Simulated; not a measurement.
# Be2Si2S4, revPBE: a self-consistent calculation at fixed positions

Program: an electronic-structure code (development build), plane waves with its own PAW datasets. The cell is a known structure type with other elements put in, at an estimated volume. It was generated, and needn't be a real material.

## Input

Lengths are in Å, energies in eV and positions fractional. Keys for the starting density, mixing and convergence are left out.

```yaml
crystal:
  lattice:
    - [0.0, 5.211978, 0.0]
    - [5.211978, 0.0, 0.0]
    - [2.605989, 2.605989, -5.12246]
  atoms:
    - { symbol: Be, position: [0.0, 0.0, 0.0] }
    - { symbol: Be, position: [0.75, 0.25, 0.5] }
    - { symbol: Si, position: [0.5, 0.5, 0.0] }
    - { symbol: Si, position: [0.25, 0.75, 0.5] }
    - { symbol: S, position: [0.375, 0.395, 0.75] }
    - { symbol: S, position: [0.605, 0.125, 0.25] }
    - { symbol: S, position: [0.875, 0.855, 0.75] }
    - { symbol: S, position: [0.145, 0.625, 0.25] }
kpoints:
  mp_grid: { grid: [4, 4, 4], shift: [0.0, 0.0, 0.0] }
magnetization:
  spin_polarized: false
scf:
  occupations: { method: cold, width: 0.1076 }
  lower_state_search: "off"
hamiltonian:
  pseudopotentials: { kind: paw }
  xc: revpbe
basis:
  ecutwfc: 420
```

## Result

- Free energy: -5079.3842 eV per cell, -634.9230 eV per atom (its zero depends on the PAW datasets)
- Energy extrapolated to zero smearing: -5079.3839 eV per cell
- Valence electrons: 36
- k-points at the start of the run: 13
- Spin: not polarised

Electrons near each atom are the smooth valence density's integral over a sphere (radii in Å: Be 1.31, Si 1.40, S 1.32). The spheres may overlap, only waves up to 11 Å⁻¹ are summed, and the values aren't ionic charges.

| Atom | Electrons |
|---|---|
| Be 1 | 1.64 |
| Be 2 | 1.64 |
| Si 3 | 3.92 |
| Si 4 | 3.92 |
| S 5 | 5.57 |
| S 6 | 5.57 |
| S 7 | 5.57 |
| S 8 | 5.57 |

Long-wave Fourier components of the smooth valence density, as its integral over the cell times exp(-iG·r), in electrons:

| h k l | d, Å | Re | Im |
|---|---|---|---|
| 0 1 0 | 4.645 | -1.94 | 1.94 |
| 0 1 1 | 4.645 | -1.94 | -1.94 |
| 1 0 0 | 4.645 | -1.94 | -1.94 |
| 1 0 1 | 4.645 | -1.94 | 1.94 |
| 1 1 0 | 2.992 | 2.95 | 10.3 |
| 1 1 2 | 2.992 | 2.95 | -10.3 |
| 1 -1 1 | 2.992 | 2.95 | 10.3 |
| 1 -1 -1 | 2.992 | 2.95 | -10.3 |
| 0 1 2 | 2.856 | -0.09 | 0.09 |
| 0 1 -1 | 2.856 | -0.09 | -0.09 |
| 1 0 2 | 2.856 | -0.09 | -0.09 |
| 1 0 -1 | 2.856 | -0.09 | 0.09 |
| 0 2 1 | 2.606 | -6.02 | 0.00 |
| 2 0 1 | 2.606 | -6.02 | 0.00 |

This state isn't known to be the ground state.
